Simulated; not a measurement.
# H8Ru2Mo4, PBE: a self-consistent calculation at fixed positions

Program: an electronic-structure code (development build), plane waves with its own PAW datasets. The cell is a known structure type with other elements put in, then strained and with its atoms displaced. It was generated, and needn't be a real material.

## Input

Lengths are in Å, energies in eV and positions fractional. Keys for the starting density, mixing and convergence are left out.

```yaml
crystal:
  lattice:
    - [3.473932, 4.170967, -0.000973]
    - [3.473986, -4.171012, -0.000853]
    - [0.001257, 6.9e-05, -4.785529]
  atoms:
    - { symbol: H, position: [0.281734, 0.712234, 0.494927] }
    - { symbol: H, position: [0.725318, 0.305127, 0.010111] }
    - { symbol: H, position: [0.743219, 0.282859, 0.477211] }
    - { symbol: H, position: [0.280642, 0.692833, 0.979519] }
    - { symbol: Ru, position: [0.168425, 0.872397, 0.779422] }
    - { symbol: Ru, position: [0.897434, 0.130702, 0.258881] }
    - { symbol: H, position: [0.876329, 0.617504, 0.724835] }
    - { symbol: H, position: [0.132813, 0.381044, 0.297988] }
    - { symbol: H, position: [0.696931, 0.897104, 0.260936] }
    - { symbol: H, position: [0.347687, 0.144569, 0.7816] }
    - { symbol: Mo, position: [0.651243, 0.944965, 0.725893] }
    - { symbol: Mo, position: [0.322524, 0.073284, 0.25596] }
    - { symbol: Mo, position: [0.899546, 0.678726, 0.294044] }
    - { symbol: Mo, position: [0.058658, 0.37167, 0.764433] }
kpoints:
  mp_grid: { grid: [4, 4, 4], shift: [0.5, 0.5, 0.5] }
magnetization:
  spin_polarized: false
scf:
  occupations: { method: fermi_dirac }
  lower_state_search: "off"
hamiltonian:
  pseudopotentials: { kind: paw }
  xc: pbe
basis:
  ecutwfc: 420
```

## Result

- Free energy: -31701.0819 eV per cell, -2264.3630 eV per atom (its zero depends on the PAW datasets)
- Energy extrapolated to zero smearing: -31700.9051 eV per cell
- Valence electrons: 96
- k-points at the start of the run: 32
- Spin: not polarised

Electrons near each atom are the smooth valence density's integral over a sphere (radii in Å: H 0.66, Ru 1.40, Mo 1.40). The spheres may overlap, only waves up to 11 Å⁻¹ are summed, and the values aren't ionic charges.

| Atom | Electrons |
|---|---|
| H 1 | 0.63 |
| H 2 | 0.60 |
| H 3 | 0.69 |
| H 4 | 0.73 |
| Ru 5 | 15.81 |
| Ru 6 | 16.02 |
| H 7 | 0.69 |
| H 8 | 0.68 |
| H 9 | 0.85 |
| H 10 | 0.72 |
| Mo 11 | 12.51 |
| Mo 12 | 12.65 |
| Mo 13 | 12.68 |
| Mo 14 | 12.62 |

Long-wave Fourier components of the smooth valence density, as its integral over the cell times exp(-iG·r), in electrons:

| h k l | d, Å | Re | Im |
|---|---|---|---|
| 0 1 0 | 5.339 | 25.7 | 0.52 |
| 1 0 0 | 5.339 | 25.5 | -1.90 |
| 0 0 1 | 4.785 | -2.67 | 0.03 |
| 1 -1 0 | 4.171 | -9.29 | -0.41 |
| 1 0 1 | 3.564 | 9.38 | -8.39 |
| 0 1 1 | 3.564 | -8.69 | -3.63 |
| 0 1 -1 | 3.563 | 8.68 | 1.04 |
| 1 0 -1 | 3.563 | -9.70 | -1.34 |
| 1 1 0 | 3.474 | -8.49 | -4.37 |
| 1 -1 1 | 3.144 | -9.62 | -11.5 |
| 1 -1 -1 | 3.144 | 7.87 | 10.0 |
| 1 1 1 | 2.812 | 2.67 | -3.03 |
| 1 1 -1 | 2.811 | 4.54 | -0.98 |
| 0 2 0 | 2.669 | 2.15 | 0.37 |

This state isn't known to be the ground state.
